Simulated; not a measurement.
# MnZrF6, a composed functional: a self-consistent calculation at fixed positions

Program: an electronic-structure code (development build), plane waves with its own PAW datasets. The cell is a known structure type with other elements put in, then strained and with its atoms displaced. It was generated, and needn't be a real material.

## Input

Lengths are in Å, energies in eV and positions fractional. Keys for the starting density, mixing and convergence are left out.

```yaml
crystal:
  lattice:
    - [5.426325, -0.128965, -0.001095]
    - [-2.824849, 4.892086, 0.009329]
    - [0.073482, -3.209362, 5.060362]
  atoms:
    - { symbol: Mn, position: [0.506043, 0.022839, 0.5048] }
    - { symbol: Zr, position: [0.004345, 0.026133, 0.0124] }
    - { symbol: F, position: [0.356603, 0.50092, 0.24764] }
    - { symbol: F, position: [0.715172, 0.051983, 0.200732] }
    - { symbol: F, position: [0.160104, 0.931699, 0.23849] }
    - { symbol: F, position: [0.667357, 0.545123, 0.74582] }
    - { symbol: F, position: [0.248444, 0.911908, 0.760347] }
    - { symbol: F, position: [0.889041, 0.113503, 0.761774] }
kpoints:
  mp_grid: { grid: [4, 5, 4], shift: [0.0, 0.0, 0.5] }
magnetization:
  spin_polarized: false
scf:
  occupations: { method: methfessel_paxton, width: 0.0387 }
  lower_state_search: "off"
hamiltonian:
  pseudopotentials: { kind: paw }
  xc: { exchange: b88, correlation: lyp }
basis:
  ecutwfc: 420
```

## Result

- Free energy: -12974.1694 eV per cell, -1621.7712 eV per atom (its zero depends on the PAW datasets)
- Energy extrapolated to zero smearing: -12974.1669 eV per cell
- Valence electrons: 69
- k-points at the start of the run: 40
- Spin: not polarised

Electrons near each atom are the smooth valence density's integral over a sphere (radii in Å: Mn 1.40, Zr 1.40, F 0.96). The spheres may overlap, only waves up to 11 Å⁻¹ are summed, and the values aren't ionic charges.

| Atom | Electrons |
|---|---|
| Mn 1 | 13.86 |
| Zr 2 | 10.47 |
| F 3 | 6.71 |
| F 4 | 6.75 |
| F 5 | 6.72 |
| F 6 | 6.71 |
| F 7 | 6.71 |
| F 8 | 6.72 |

Long-wave Fourier components of the smooth valence density, as its integral over the cell times exp(-iG·r), in electrons:

| h k l | d, Å | Re | Im |
|---|---|---|---|
| 0 0 1 | 5.066 | -0.80 | 0.08 |
| 1 -1 0 | 4.601 | -0.32 | 0.35 |
| 0 1 -1 | 4.593 | -0.83 | 1.16 |
| 1 0 0 | 4.435 | -4.33 | -0.69 |
| 0 1 0 | 4.079 | 28.4 | -1.32 |
| 1 -1 1 | 4.069 | 25.4 | 3.45 |
| 1 0 -1 | 3.954 | 26.6 | -2.11 |
| 1 -1 -1 | 2.988 | 8.35 | 3.38 |
| 0 1 -2 | 2.980 | 9.26 | -0.51 |
| 1 0 1 | 2.941 | 9.40 | 2.81 |
| 1 -2 1 | 2.825 | 2.68 | 0.55 |
| 2 -1 0 | 2.711 | 2.56 | 1.39 |
| 1 1 -1 | 2.711 | 0.21 | -1.82 |
| 0 1 1 | 2.576 | -2.34 | -0.83 |

This state isn't known to be the ground state.
